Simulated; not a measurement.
# As5Ta8, a composed functional: a self-consistent calculation at fixed positions

Program: an electronic-structure code (development build), plane waves with its own PAW datasets. The cell is a crystal's, with a point defect. It was generated, and needn't be a real material.

## Input

Lengths are in Å, energies in eV and positions fractional. Keys for the starting density, mixing and convergence are left out.

```yaml
crystal:
  lattice:
    - [-0.038852, 3.364555, -0.088909]
    - [7.295147, -1.760862, -0.100335]
    - [1.978236, 0.218502, -9.439918]
  atoms:
    - { symbol: As, position: [0.035126, 0.168782, 0.722205] }
    - { symbol: As, position: [0.889164, 0.842686, 0.274135] }
    - { symbol: Ta, position: [0.970786, 0.986253, 0.015416] }
    - { symbol: As, position: [0.787607, 0.632821, 0.661305] }
    - { symbol: Ta, position: [0.004318, 0.986089, 0.520169] }
    - { symbol: Ta, position: [0.337279, 0.836402, 0.74891] }
    - { symbol: Ta, position: [0.604153, 0.139688, 0.259436] }
    - { symbol: Ta, position: [0.164892, 0.45454, 0.813453] }
    - { symbol: Ta, position: [0.767922, 0.556658, 0.159959] }
    - { symbol: As, position: [0.377543, 0.708139, 0.979657] }
    - { symbol: As, position: [0.695425, 0.281335, 0.989943] }
    - { symbol: Ta, position: [0.725111, 0.356957, 0.54818] }
    - { symbol: Ta, position: [0.263631, 0.702515, 0.425177] }
kpoints:
  mp_grid: { grid: [6, 3, 2], shift: [0.0, 0.5, 0.0] }
magnetization:
  spin_polarized: false
scf:
  occupations: { method: fermi_dirac }
  lower_state_search: "off"
hamiltonian:
  pseudopotentials: { kind: paw }
  xc: { exchange: rpbe, correlation: none }
basis:
  ecutwfc: 420
```

## Result

- Free energy: -102675.3465 eV per cell, -7898.1036 eV per atom (its zero depends on the PAW datasets)
- Energy extrapolated to zero smearing: -102675.1916 eV per cell
- Valence electrons: 179
- k-points at the start of the run: 20
- Spin: not polarised

Electrons near each atom are the smooth valence density's integral over a sphere (radii in Å: As 1.40, Ta 1.40). The spheres may overlap, only waves up to 11 Å⁻¹ are summed, and the values aren't ionic charges.

| Atom | Electrons |
|---|---|
| As 1 | 14.70 |
| As 2 | 15.13 |
| Ta 3 | 11.26 |
| As 4 | 15.15 |
| Ta 5 | 11.40 |
| Ta 6 | 11.74 |
| Ta 7 | 11.11 |
| Ta 8 | 11.90 |
| Ta 9 | 11.21 |
| As 10 | 14.92 |
| As 11 | 14.76 |
| Ta 12 | 11.28 |
| Ta 13 | 11.67 |

Long-wave Fourier components of the smooth valence density, as its integral over the cell times exp(-iG·r), in electrons:

| h k l | d, Å | Re | Im |
|---|---|---|---|
| 0 0 1 | 9.389 | 4.34 | 14.2 |
| 0 1 0 | 7.088 | 2.55 | 15.1 |
| 0 1 1 | 6.393 | 4.75 | -16.9 |
| 0 1 -1 | 5.128 | -12.7 | 6.23 |
| 0 0 2 | 4.694 | -2.37 | -9.74 |
| 0 1 2 | 4.397 | -8.10 | 1.47 |
| 0 2 1 | 3.595 | -2.31 | -2.15 |
| 0 1 -2 | 3.562 | 1.14 | -8.27 |
| 0 2 0 | 3.544 | -16.7 | -7.19 |
| 1 -1 0 | 3.294 | -2.93 | -4.24 |
| 1 0 0 | 3.246 | 17.5 | 17.3 |
| 0 2 2 | 3.196 | -14.6 | -1.29 |
| 1 0 1 | 3.170 | 5.48 | 6.62 |
| 0 1 3 | 3.136 | 13.5 | 9.07 |

This state isn't known to be the ground state.
